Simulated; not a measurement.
# O4Li2V2, r2SCAN +U: a self-consistent calculation at fixed positions

Program: an electronic-structure code (development build), plane waves with its own PAW datasets. The cell is a known structure type with other elements put in, at an estimated volume. It was generated, and needn't be a real material.

## Input

Lengths are in Å, energies in eV and positions fractional. Keys for the starting density, mixing and convergence are left out.

```yaml
crystal:
  lattice:
    - [1.47310369, 2.55149153, 0.0]
    - [4.41931308, -2.55149153, 0.0]
    - [0.0, -1.70099134, 4.88533435]
  atoms:
    - { symbol: O, position: [0.3624, 0.8792, 0.7248] }
    - { symbol: O, position: [0.8624, 0.3792, 0.7248] }
    - { symbol: O, position: [0.1376, 0.6208, 0.2752] }
    - { symbol: O, position: [0.6376, 0.1208, 0.2752] }
    - { symbol: Li, position: [0.0, 0.0, 0.0] }
    - { symbol: Li, position: [0.5, 0.5, 0.0] }
    - { symbol: V, position: [0.25, 0.25, 0.5] }
    - { symbol: V, position: [0.75, 0.75, 0.5] }
kpoints:
  mp_grid: { grid: [6, 4, 4], shift: [0.5, 0.0, 0.5] }
magnetization:
  spin_polarized: true
scf:
  occupations: { method: fermi_dirac, width: 0.0218 }
hamiltonian:
  pseudopotentials: { kind: paw }
  xc: r2scan
  hubbard: { projectors: atomic, sites: [{ species: V, l: d, u_eff: 3.95 }] }
basis:
  ecutwfc: 500
```

## Result

- Free energy: -8522.3834 eV per cell, -1065.2979 eV per atom (its zero depends on the PAW datasets)
- Energy extrapolated to zero smearing: -8522.3834 eV per cell
- Valence electrons: 56
- k-points at the start of the run: 48 (the crystal's symmetry wasn't imposed)
- Spin: collinear
- Total spin moment of the cell: about 0.0 μB

Electrons near each atom are the smooth valence density's integral over a sphere (radii in Å: O 0.95, Li 1.40, V 1.40). The spheres may overlap, only waves up to 11 Å⁻¹ are summed, and the values aren't ionic charges. The spin moments are the program's own, from other spheres that don't overlap.

| Atom | Electrons | Spin moment, μB |
|---|---|---|
| O 1 | 5.81 | -0.01 |
| O 2 | 5.81 | 0.01 |
| O 3 | 5.81 | -0.01 |
| O 4 | 5.81 | 0.01 |
| Li 5 | 3.16 | 0.00 |
| Li 6 | 3.16 | 0.00 |
| V 7 | 12.81 | -1.56 |
| V 8 | 12.81 | 1.56 |

Long-wave Fourier components of the smooth valence density, as its integral over the cell times exp(-iG·r), in electrons:

| h k l | d, Å | Re | Im |
|---|---|---|---|
| 0 0 1 | 4.885 | -19.9 | 0.00 |
| 0 2 0 | 2.514 | -10.0 | 0.00 |
| 1 -1 -1 | 2.514 | -10.1 | 0.00 |
| 1 1 0 | 2.514 | -10.1 | 0.00 |
| 0 0 2 | 2.443 | 2.84 | 0.00 |
| 1 -1 0 | 2.410 | 1.96 | 0.00 |
| 0 2 1 | 2.410 | 1.94 | 0.00 |
| 1 1 -1 | 2.410 | 1.96 | 0.00 |
| 0 2 -1 | 2.094 | 27.8 | 0.00 |
| 1 1 1 | 2.094 | 28.0 | 0.00 |
| 1 -1 -2 | 2.094 | 28.0 | 0.00 |
| 1 -1 1 | 1.925 | -5.14 | 0.00 |
| 0 2 2 | 1.925 | -5.12 | 0.00 |
| 1 1 -2 | 1.925 | -5.14 | 0.00 |

This state isn't known to be the ground state.
